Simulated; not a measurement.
# Pd4Zr2, a composed functional: a self-consistent calculation at fixed positions

Program: an electronic-structure code (development build), plane waves with its own PAW datasets. The cell is a known structure type with other elements put in, at an estimated volume. It was generated, and needn't be a real material.

## Input

Lengths are in Å, energies in eV and positions fractional. Keys for the starting density, mixing and convergence are left out.

```yaml
crystal:
  lattice:
    - [0.0, 3.60812, 3.60812]
    - [3.60812, 0.0, 3.60812]
    - [3.60812, 3.60812, 0.0]
  atoms:
    - { symbol: Pd, position: [0.5, 0.5, 0.5] }
    - { symbol: Pd, position: [0.0, 0.5, 0.5] }
    - { symbol: Pd, position: [0.5, 0.5, 0.0] }
    - { symbol: Pd, position: [0.5, 0.0, 0.5] }
    - { symbol: Zr, position: [0.125, 0.125, 0.125] }
    - { symbol: Zr, position: [0.875, 0.875, 0.875] }
kpoints:
  mp_grid: { grid: [3, 3, 3], shift: [0, 0, 0] }
magnetization:
  spin_polarized: false
scf:
  occupations: { method: fermi_dirac }
hamiltonian:
  pseudopotentials: { kind: paw }
  xc:
    exchange: pbe
    correlation: pbe
    exx: { coeff: 0.316, omega: 0.299 }
basis:
  ecutwfc: 420
```

## Result

The hybrid ran on the mesh above. Its free energy and density were then corrected to a 4×4×4 mesh, by adding the change that a PBE run showed between the two meshes.

- Free energy: -36279.9625 eV per cell, -6046.6604 eV per atom (its zero depends on the PAW datasets)
- Valence electrons: 96
- k-points at the start of the run: 4
- Spin: not polarised

Electrons near each atom are the smooth valence density's integral over a sphere (radii in Å: Pd 1.40, Zr 1.40). The spheres may overlap, only waves up to 11 Å⁻¹ are summed, and the values aren't ionic charges.

| Atom | Electrons |
|---|---|
| Pd 1 | 17.81 |
| Pd 2 | 17.81 |
| Pd 3 | 17.81 |
| Pd 4 | 17.81 |
| Zr 5 | 9.94 |
| Zr 6 | 9.94 |

Long-wave Fourier components of the smooth valence density, as the integral over the cell of the density times exp(-iG·r), in electrons:

| h k l | d, Å | Re | Im |
|---|---|---|---|
| 0 0 1 | 4.166 | -17.3 | 0.00 |
| 0 1 0 | 4.166 | -17.3 | 0.00 |
| 1 0 0 | 4.166 | -17.3 | 0.00 |
| 1 1 1 | 4.166 | 17.3 | 0.00 |
| 0 1 -1 | 2.551 | 9.34 | 0.00 |
| 1 0 -1 | 2.551 | 9.34 | 0.00 |
| 1 1 2 | 2.551 | -9.34 | 0.00 |
| 1 2 1 | 2.551 | -9.34 | 0.00 |
| 1 -1 0 | 2.551 | 9.34 | 0.00 |
| 2 1 1 | 2.551 | -9.34 | 0.00 |
| 0 1 2 | 2.176 | -21.9 | 0.00 |
| 0 2 1 | 2.176 | -21.9 | 0.00 |
| 1 0 2 | 2.176 | -21.9 | 0.00 |
| 1 1 -1 | 2.176 | 21.9 | 0.00 |

This state isn't known to be the ground state.
